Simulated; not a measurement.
# Ir2Se2, PBE: a self-consistent calculation at fixed positions

Program: an electronic-structure code (development build), plane waves with its own PAW datasets. The cell is a known structure type with other elements put in, at an estimated volume. It was generated, and needn't be a real material.

## Input

Lengths are in Å, energies in eV and positions fractional. Keys for the starting density, mixing and convergence are left out.

```yaml
crystal:
  lattice:
    - [2.72478409, 2.59286317, 0.0]
    - [2.72478409, -2.59286317, 0.0]
    - [0.88542432, 0.0, -10.11640425]
  atoms:
    - { symbol: Ir, position: [0.8018, 0.8018, 0.3518], spin: 1, spin_axis: [-0.47881, -0.34917, 0.8055] }
    - { symbol: Ir, position: [0.1982, 0.1982, 0.6482], spin: 1, spin_axis: [-0.00961, -0.63009, 0.77646] }
    - { symbol: Se, position: [0.7311, 0.7311, 0.5971] }
    - { symbol: Se, position: [0.2689, 0.2689, 0.4029] }
kpoints:
  mp_grid: { grid: [5, 5, 2], shift: [0.0, 0.0, 0.5] }
magnetization:
  noncollinear: true
  spin_orbit: false
scf:
  occupations: { method: methfessel_paxton, width: 0.2373 }
hamiltonian:
  pseudopotentials: { kind: paw }
  xc: pbe
basis:
  ecutwfc: 420
```

## Result

- Free energy: -34805.4382 eV per cell, -8701.3595 eV per atom (its zero depends on the PAW datasets)
- Energy extrapolated to zero smearing: -34805.4408 eV per cell
- Valence electrons: 66
- k-points at the start of the run: 15
- Spin: spinor wavefunctions, with every site's spin moment under 0.01 μB

Electrons near each atom are the smooth valence density's integral over a sphere (radii in Å: Ir 1.40, Se 1.40). The spheres may overlap, only waves up to 11 Å⁻¹ are summed, and the values aren't ionic charges.

| Atom | Electrons |
|---|---|
| Ir 1 | 15.76 |
| Ir 2 | 15.76 |
| Se 3 | 15.02 |
| Se 4 | 15.02 |

Long-wave Fourier components of the smooth valence density, as its integral over the cell times exp(-iG·r), in electrons:

| h k l | d, Å | Re | Im |
|---|---|---|---|
| 0 0 1 | 10.116 | -44.4 | 0.00 |
| 0 0 2 | 5.058 | 1.49 | 0.00 |
| 0 1 0 | 3.750 | 4.71 | 0.00 |
| 1 0 0 | 3.750 | 4.71 | 0.00 |
| 0 1 1 | 3.587 | 1.74 | 0.00 |
| 1 0 1 | 3.587 | 1.74 | 0.00 |
| 0 1 -1 | 3.449 | -5.70 | 0.00 |
| 1 0 -1 | 3.449 | -5.70 | 0.00 |
| 0 0 3 | 3.372 | 26.8 | 0.00 |
| 0 1 2 | 3.103 | -0.91 | 0.00 |
| 1 0 2 | 3.103 | -0.91 | 0.00 |
| 0 1 -2 | 2.929 | -4.66 | 0.00 |
| 1 0 -2 | 2.929 | -4.66 | 0.00 |
| 1 1 0 | 2.714 | -33.7 | 0.00 |

This state isn't known to be the ground state.
